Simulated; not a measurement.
# Na2Y2Si2, a composed functional: a self-consistent calculation at fixed positions

Program: an electronic-structure code (development build), plane waves with its own PAW datasets. The cell is a known structure type with other elements put in, then strained and with its atoms displaced. It was generated, and needn't be a real material.

## Input

Lengths are in Å, energies in eV and positions fractional. Keys for the starting density, mixing and convergence are left out.

```yaml
crystal:
  lattice:
    - [4.423533, -0.069591, -0.090459]
    - [-2.272034, 3.855291, 0.012277]
    - [-0.162464, -0.068339, 8.034148]
  atoms:
    - { symbol: Na, position: [0.332852, 0.674301, 0.248544] }
    - { symbol: Na, position: [0.657332, 0.326117, 0.754112] }
    - { symbol: "Y", position: [0.987227, 0.988406, 0.996562] }
    - { symbol: "Y", position: [0.001614, 0.999385, 0.500683] }
    - { symbol: Si, position: [0.334339, 0.664094, 0.75311] }
    - { symbol: Si, position: [0.651876, 0.323559, 0.249309] }
kpoints:
  mp_grid: { grid: [5, 5, 3], shift: [0.0, 0.5, 0.0] }
magnetization:
  spin_polarized: false
scf:
  occupations: { method: fermi_dirac, width: 0.0431 }
  lower_state_search: "off"
hamiltonian:
  pseudopotentials: { kind: paw }
  xc: { exchange: { rpbe: 0.23, b88: 0.77 }, correlation: pbe }
basis:
  ecutwfc: 420
```

## Result

- Free energy: -11976.1558 eV per cell, -1996.0260 eV per atom (its zero depends on the PAW datasets)
- Energy extrapolated to zero smearing: -11976.1524 eV per cell
- Valence electrons: 48
- k-points at the start of the run: 38
- Spin: not polarised

Electrons near each atom are the smooth valence density's integral over a sphere (radii in Å: Na 1.40, Y 1.40, Si 1.40). The spheres may overlap, only waves up to 11 Å⁻¹ are summed, and the values aren't ionic charges.

| Atom | Electrons |
|---|---|
| Na 1 | 8.70 |
| Na 2 | 8.70 |
| Y 3 | 8.76 |
| Y 4 | 8.74 |
| Si 5 | 3.24 |
| Si 6 | 3.22 |

Long-wave Fourier components of the smooth valence density, as its integral over the cell times exp(-iG·r), in electrons:

| h k l | d, Å | Re | Im |
|---|---|---|---|
| 0 0 1 | 8.028 | 0.38 | 0.24 |
| 0 0 2 | 4.014 | -5.39 | 0.56 |
| 1 -1 0 | 3.879 | 4.01 | -0.29 |
| 0 1 0 | 3.819 | 4.72 | 0.45 |
| 1 0 0 | 3.773 | 3.46 | 0.13 |
| 1 -1 -1 | 3.530 | -9.23 | -0.48 |
| 1 0 -1 | 3.474 | 9.06 | 0.71 |
| 0 1 -1 | 3.473 | -9.75 | 0.31 |
| 1 -1 1 | 3.457 | 9.04 | 0.58 |
| 0 1 1 | 3.424 | 9.51 | 0.36 |
| 1 0 1 | 3.358 | -9.52 | 0.50 |
| 1 -1 -2 | 2.828 | 16.8 | 0.12 |
| 1 0 -2 | 2.812 | 17.6 | 0.58 |
| 0 1 -2 | 2.792 | 15.8 | 0.32 |

This state isn't known to be the ground state.
